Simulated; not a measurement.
# Sn4Ce2Li2, PBE +U: a self-consistent calculation at fixed positions

Program: an electronic-structure code (development build), plane waves with its own PAW datasets. The cell is a known structure type with other elements put in, at an estimated volume. It was generated, and needn't be a real material.

## Input

Lengths are in Å, energies in eV and positions fractional. Keys for the starting density, mixing and convergence are left out.

```yaml
crystal:
  lattice:
    - [4.4461816, 0.0, 0.0]
    - [2.2230908, -9.03640148, 0.0]
    - [0.0, 0.0, -4.5252026]
  atoms:
    - { symbol: Sn, position: [0.459, 0.082, 0.75] }
    - { symbol: Sn, position: [0.541, 0.918, 0.25] }
    - { symbol: Ce, position: [0.099, 0.802, 0.75], spin: 1.0 }
    - { symbol: Ce, position: [0.901, 0.198, 0.25], spin: -1.0 }
    - { symbol: Sn, position: [0.754, 0.492, 0.75] }
    - { symbol: Sn, position: [0.246, 0.508, 0.25] }
    - { symbol: Li, position: [0.316, 0.368, 0.75] }
    - { symbol: Li, position: [0.684, 0.632, 0.25] }
kpoints:
  mp_grid: { grid: [4, 2, 4], shift: [0.5, 0.0, 0.5] }
magnetization:
  spin_polarized: true
scf:
  occupations: { method: fermi_dirac }
hamiltonian:
  pseudopotentials: { kind: paw }
  xc: pbe
  hubbard: { projectors: atomic, sites: [{ species: Ce, l: f, u_eff: 5.02 }] }
basis:
  ecutwfc: 420
```

## Result

- Free energy: -37659.8259 eV per cell, -4707.4782 eV per atom (its zero depends on the PAW datasets)
- Energy extrapolated to zero smearing: -37659.7926 eV per cell
- Valence electrons: 86
- k-points at the start of the run: 8
- Spin: collinear
- Total spin moment of the cell: about 0.0 μB

Electrons near each atom are the smooth valence density's integral over a sphere (radii in Å: Sn 1.40, Ce 1.40, Li 1.40). The spheres may overlap, only waves up to 11 Å⁻¹ are summed, and the values aren't ionic charges. The spin moments are the program's own, from other spheres that don't overlap.

| Atom | Electrons | Spin moment, μB |
|---|---|---|
| Sn 1 | 12.48 | 0.00 |
| Sn 2 | 12.48 | 0.00 |
| Ce 3 | 9.29 | 1.01 |
| Ce 4 | 9.29 | -1.01 |
| Sn 5 | 12.39 | 0.00 |
| Sn 6 | 12.39 | 0.00 |
| Li 7 | 3.27 | 0.00 |
| Li 8 | 3.27 | 0.00 |

Long-wave Fourier components of the smooth valence density, as its integral over the cell times exp(-iG·r), in electrons:

| h k l | d, Å | Re | Im |
|---|---|---|---|
| 0 1 0 | 9.036 | -0.32 | 0.00 |
| 0 2 0 | 4.518 | 20.0 | 0.00 |
| 1 0 0 | 4.317 | -9.81 | 0.00 |
| 1 1 0 | 4.317 | -9.81 | 0.00 |
| 0 1 1 | 4.046 | 1.51 | 0.00 |
| 0 1 -1 | 4.046 | -1.51 | 0.00 |
| 1 2 0 | 3.577 | -14.2 | 0.00 |
| 1 -1 0 | 3.577 | -14.2 | 0.00 |
| 0 2 1 | 3.197 | 3.14 | 0.00 |
| 0 2 -1 | 3.197 | -3.14 | 0.00 |
| 1 0 1 | 3.124 | -3.48 | 0.00 |
| 1 0 -1 | 3.124 | 3.48 | 0.00 |
| 1 1 1 | 3.124 | 3.48 | 0.00 |
| 1 1 -1 | 3.124 | -3.48 | 0.00 |

This state isn't known to be the ground state. An open f shell has many self-consistent states, and a run often ends in a higher one.
